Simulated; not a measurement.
# SrNiO2, PBE with spin-orbit coupling: a self-consistent calculation at fixed positions

Program: an electronic-structure code (development build), plane waves with its own PAW datasets. The cell is a known structure type with other elements put in, then strained and with its atoms displaced. It was generated, and needn't be a real material.

## Input

Lengths are in Å, energies in eV and positions fractional. Keys for the starting density, mixing and convergence are left out.

```yaml
crystal:
  lattice:
    - [3.906871, -0.044812, -0.027236]
    - [-0.044812, 3.940497, 0.001886]
    - [-0.023713, 0.001642, 3.406975]
  atoms:
    - { symbol: Sr, position: [0.499235, 0.506738, 0.502988] }
    - { symbol: Ni, position: [0.990641, 0.001609, 0.00095], spin: 2, spin_axis: [-0.48281, -0.85713, 0.17951] }
    - { symbol: O, position: [0.514237, 0.996412, 0.994737] }
    - { symbol: O, position: [0.014287, 0.506129, 0.002074] }
kpoints:
  mp_grid: { grid: [5, 5, 5], shift: [0.5, 0.5, 0.5] }
magnetization:
  noncollinear: true
  spin_orbit: true
scf:
  occupations: { method: fermi_dirac, width: 0.0256 }
hamiltonian:
  pseudopotentials: { kind: paw_fr }
  xc: pbe
basis:
  ecutwfc: 420
```

## Result

- Free energy: -10521.6783 eV per cell, -2630.4196 eV per atom (its zero depends on the PAW datasets)
- Energy extrapolated to zero smearing: -10521.6747 eV per cell
- Valence electrons: 40
- k-points at the start of the run: 125
- Spin: spinor wavefunctions
- Total spin moment of the cell: about (-1.1, -0.2, 0.0) μB

Electrons near each atom are the smooth valence density's integral over a sphere (radii in Å: Sr 1.40, Ni 1.38, O 0.95). The spheres may overlap, only waves up to 11 Å⁻¹ are summed, and the values aren't ionic charges. The spin moments are the program's own, under a smooth weight round each atom that overlaps its neighbours', so an atom can show some of a neighbour's spin and they needn't add up to the total.

| Atom | Electrons | Spin moment (x, y, z), μB |
|---|---|---|
| Sr 1 | 8.17 | 0.00, 0.00, 0.00 |
| Ni 2 | 17.96 | -0.91, -0.18, -0.03 |
| O 3 | 5.66 | -0.20, -0.04, -0.01 |
| O 4 | 5.66 | -0.17, -0.04, -0.01 |

Long-wave Fourier components of the smooth valence density, as its integral over the cell times exp(-iG·r), in electrons:

| h k l | d, Å | Re | Im |
|---|---|---|---|
| 0 1 0 | 3.940 | 8.82 | 0.42 |
| 1 0 0 | 3.906 | 8.81 | 0.85 |
| 0 0 1 | 3.407 | 18.5 | 0.11 |
| 1 -1 0 | 2.806 | 8.77 | 1.82 |
| 1 1 0 | 2.743 | 8.67 | 1.31 |
| 1 0 -1 | 2.585 | 16.2 | 1.08 |
| 0 1 1 | 2.578 | 16.2 | 0.00 |
| 0 1 -1 | 2.576 | 16.2 | -0.08 |
| 1 0 1 | 2.550 | 16.0 | 0.41 |
| 1 -1 -1 | 2.177 | 1.66 | 1.28 |
| 1 -1 1 | 2.155 | 1.71 | 1.11 |
| 1 1 -1 | 2.146 | 1.75 | 1.38 |
| 1 1 1 | 2.127 | 1.82 | 1.20 |
| 0 2 0 | 1.970 | 18.5 | -0.49 |

This state isn't known to be the ground state.
